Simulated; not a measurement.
# Lu4Sr4Cu4S12, r2SCAN: a self-consistent calculation at fixed positions

Program: an electronic-structure code (development build), plane waves with its own PAW datasets. The cell is disordered. It was generated, and needn't be a real material.

## Input

Lengths are in Å, energies in eV and positions fractional. Keys for the starting density, mixing and convergence are left out.

```yaml
crystal:
  lattice:
    - [8.66369, -0.57409, -1.05286]
    - [-0.446156, 7.639011, -1.44762]
    - [1.268869, 0.437704, 7.889387]
  atoms:
    - { symbol: Lu, position: [0.507207, 0.136045, 0.117296] }
    - { symbol: Lu, position: [0.8659, 0.178044, 0.446061] }
    - { symbol: Lu, position: [0.108439, 0.855308, 0.352371] }
    - { symbol: Lu, position: [0.628252, 0.821119, 0.438079] }
    - { symbol: Sr, position: [0.536341, 0.624316, 0.052398] }
    - { symbol: Sr, position: [0.159123, 0.485058, 0.083351] }
    - { symbol: Sr, position: [0.199366, 0.87988, 0.942014] }
    - { symbol: Sr, position: [0.399256, 0.147287, 0.547151] }
    - { symbol: Cu, position: [0.389742, 0.45542, 0.352859] }
    - { symbol: Cu, position: [0.690935, 0.442552, 0.309537] }
    - { symbol: Cu, position: [0.976798, 0.293977, 0.796772] }
    - { symbol: Cu, position: [0.315398, 0.720564, 0.583242] }
    - { symbol: S, position: [0.776442, 0.950929, 0.058025] }
    - { symbol: S, position: [0.964506, 0.516655, 0.372072] }
    - { symbol: S, position: [0.011447, 0.562448, 0.652562] }
    - { symbol: S, position: [0.76091, 0.032137, 0.757026] }
    - { symbol: S, position: [0.104543, 0.155247, 0.196234] }
    - { symbol: S, position: [0.909246, 0.656161, 0.911589] }
    - { symbol: S, position: [0.841542, 0.690528, 0.19154] }
    - { symbol: S, position: [0.500524, 0.935077, 0.787191] }
    - { symbol: S, position: [0.096562, 0.034556, 0.674043] }
    - { symbol: S, position: [0.64494, 0.678898, 0.731343] }
    - { symbol: S, position: [0.70453, 0.335047, 0.74664] }
    - { symbol: S, position: [0.239098, 0.460186, 0.727837] }
kpoints:
  mp_grid: { grid: [2, 3, 3], shift: [0.5, 0.0, 0.5] }
magnetization:
  spin_polarized: false
scf:
  occupations: { method: fermi_dirac }
  lower_state_search: "off"
hamiltonian:
  pseudopotentials: { kind: paw }
  xc: r2scan
basis:
  ecutwfc: 500
```

## Result

- Free energy: -110598.3667 eV per cell, -4608.2653 eV per atom (its zero depends on the PAW datasets)
- Energy extrapolated to zero smearing: -110598.1673 eV per cell
- Valence electrons: 288
- k-points at the start of the run: 9
- Spin: not polarised

Electrons near each atom are the smooth valence density's integral over a sphere (radii in Å: Lu 1.40, Sr 1.40, Cu 1.40, S 1.32). The spheres may overlap, only waves up to 11 Å⁻¹ are summed, and the values aren't ionic charges.

| Atom | Electrons |
|---|---|
| Lu 1 | 22.68 |
| Lu 2 | 22.71 |
| Lu 3 | 22.78 |
| Lu 4 | 22.76 |
| Sr 5 | 8.09 |
| Sr 6 | 8.15 |
| Sr 7 | 8.14 |
| Sr 8 | 8.07 |
| Cu 9 | 18.29 |
| Cu 10 | 18.42 |
| Cu 11 | 18.42 |
| Cu 12 | 18.35 |
| S 13 | 5.21 |
| S 14 | 5.48 |
| S 15 | 5.38 |
| S 16 | 5.24 |
| S 17 | 5.32 |
| S 18 | 5.40 |
| S 19 | 5.48 |
| S 20 | 5.43 |
| S 21 | 5.36 |
| S 22 | 5.28 |
| S 23 | 5.20 |
| S 24 | 5.34 |

Long-wave Fourier components of the smooth valence density, as the integral over the cell of the density times exp(-iG·r), in electrons:

| h k l | d, Å | Re | Im |
|---|---|---|---|
| 1 0 0 | 8.701 | -5.67 | 9.80 |
| 0 0 1 | 7.924 | -48.9 | -34.7 |
| 0 1 0 | 7.678 | 1.91 | 2.02 |
| 1 -1 0 | 6.049 | -20.0 | 15.8 |
| 0 1 -1 | 5.932 | -2.07 | -21.5 |
| 1 0 1 | 5.922 | 8.49 | 18.9 |
| 1 0 -1 | 5.797 | -12.5 | -26.6 |
| 1 1 0 | 5.504 | 25.5 | -9.83 |
| 0 1 1 | 5.173 | 1.15 | -13.8 |
| 1 -1 1 | 5.119 | -42.1 | -50.0 |
| 1 1 -1 | 4.709 | -63.6 | 28.7 |
| 1 -1 -1 | 4.548 | 35.4 | -2.05 |
| 1 1 1 | 4.352 | -11.9 | -0.52 |
| 2 0 0 | 4.351 | 14.3 | -10.6 |

This state isn't known to be the ground state.
